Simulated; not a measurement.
# O6Li2Bi2, r2SCAN: a self-consistent calculation at fixed positions

Program: an electronic-structure code (development build), plane waves with its own PAW datasets. The cell is a known structure type with other elements put in, at an estimated volume. It was generated, and needn't be a real material.

## Input

Lengths are in Å, energies in eV and positions fractional. Keys for the starting density, mixing and convergence are left out.

```yaml
crystal:
  lattice:
    - [5.16563, 0.0, 0.0]
    - [-2.582815, 4.473569, 0.0]
    - [0.0, 0.0, 4.875193]
  atoms:
    - { symbol: O, position: [0.3425, 0.094, 0.9152] }
    - { symbol: O, position: [0.2485, 0.3425, 0.4152] }
    - { symbol: O, position: [0.906, 0.2485, 0.9152] }
    - { symbol: O, position: [0.6575, 0.906, 0.4152] }
    - { symbol: O, position: [0.7515, 0.6575, 0.9152] }
    - { symbol: O, position: [0.094, 0.7515, 0.4152] }
    - { symbol: Li, position: [0.0, 0.0, 0.661] }
    - { symbol: Li, position: [0.0, 0.0, 0.161] }
    - { symbol: Bi, position: [0.3333, 0.6667, 0.25] }
    - { symbol: Bi, position: [0.6666, 0.3333, 0.75] }
kpoints:
  mp_grid: { grid: [4, 4, 4], shift: [0.0, 0.0, 0.0] }
magnetization:
  spin_polarized: false
scf:
  occupations: { method: fermi_dirac }
  lower_state_search: "off"
hamiltonian:
  pseudopotentials: { kind: paw }
  xc: r2scan
basis:
  ecutwfc: 500
```

## Result

- Free energy: -28628.0800 eV per cell, -2862.8080 eV per atom (its zero depends on the PAW datasets)
- Energy extrapolated to zero smearing: -28628.0783 eV per cell
- Valence electrons: 72
- k-points at the start of the run: 36
- Spin: not polarised

Electrons near each atom are the smooth valence density's integral over a sphere (radii in Å: O 0.95, Li 1.40, Bi 1.40). The spheres may overlap, only waves up to 11 Å⁻¹ are summed, and the values aren't ionic charges.

| Atom | Electrons |
|---|---|
| O 1 | 5.95 |
| O 2 | 5.95 |
| O 3 | 5.95 |
| O 4 | 5.95 |
| O 5 | 5.95 |
| O 6 | 5.95 |
| Li 7 | 3.99 |
| Li 8 | 3.98 |
| Bi 9 | 14.91 |
| Bi 10 | 14.91 |

Long-wave Fourier components of the smooth valence density, as its integral over the cell times exp(-iG·r), in electrons:

| h k l | d, Å | Re | Im |
|---|---|---|---|
| 0 1 0 | 4.474 | -2.85 | 0.00 |
| 1 0 0 | 4.474 | -2.85 | 0.00 |
| 1 -1 0 | 4.474 | -2.85 | 0.00 |
| 0 1 1 | 3.296 | 18.2 | -5.95 |
| 0 1 -1 | 3.296 | -18.2 | -5.95 |
| 1 0 1 | 3.296 | -18.2 | 5.95 |
| 1 0 -1 | 3.296 | 18.2 | 5.95 |
| 1 -1 1 | 3.296 | 18.2 | -5.95 |
| 1 -1 -1 | 3.296 | -18.2 | -5.95 |
| 1 1 0 | 2.583 | 6.82 | 0.00 |
| 1 -2 0 | 2.583 | 6.82 | 0.00 |
| 2 -1 0 | 2.583 | 6.82 | 0.01 |
| 0 0 2 | 2.438 | -2.58 | 17.3 |
| 1 1 1 | 2.282 | 6.55 | -10.9 |

This state isn't known to be the ground state.
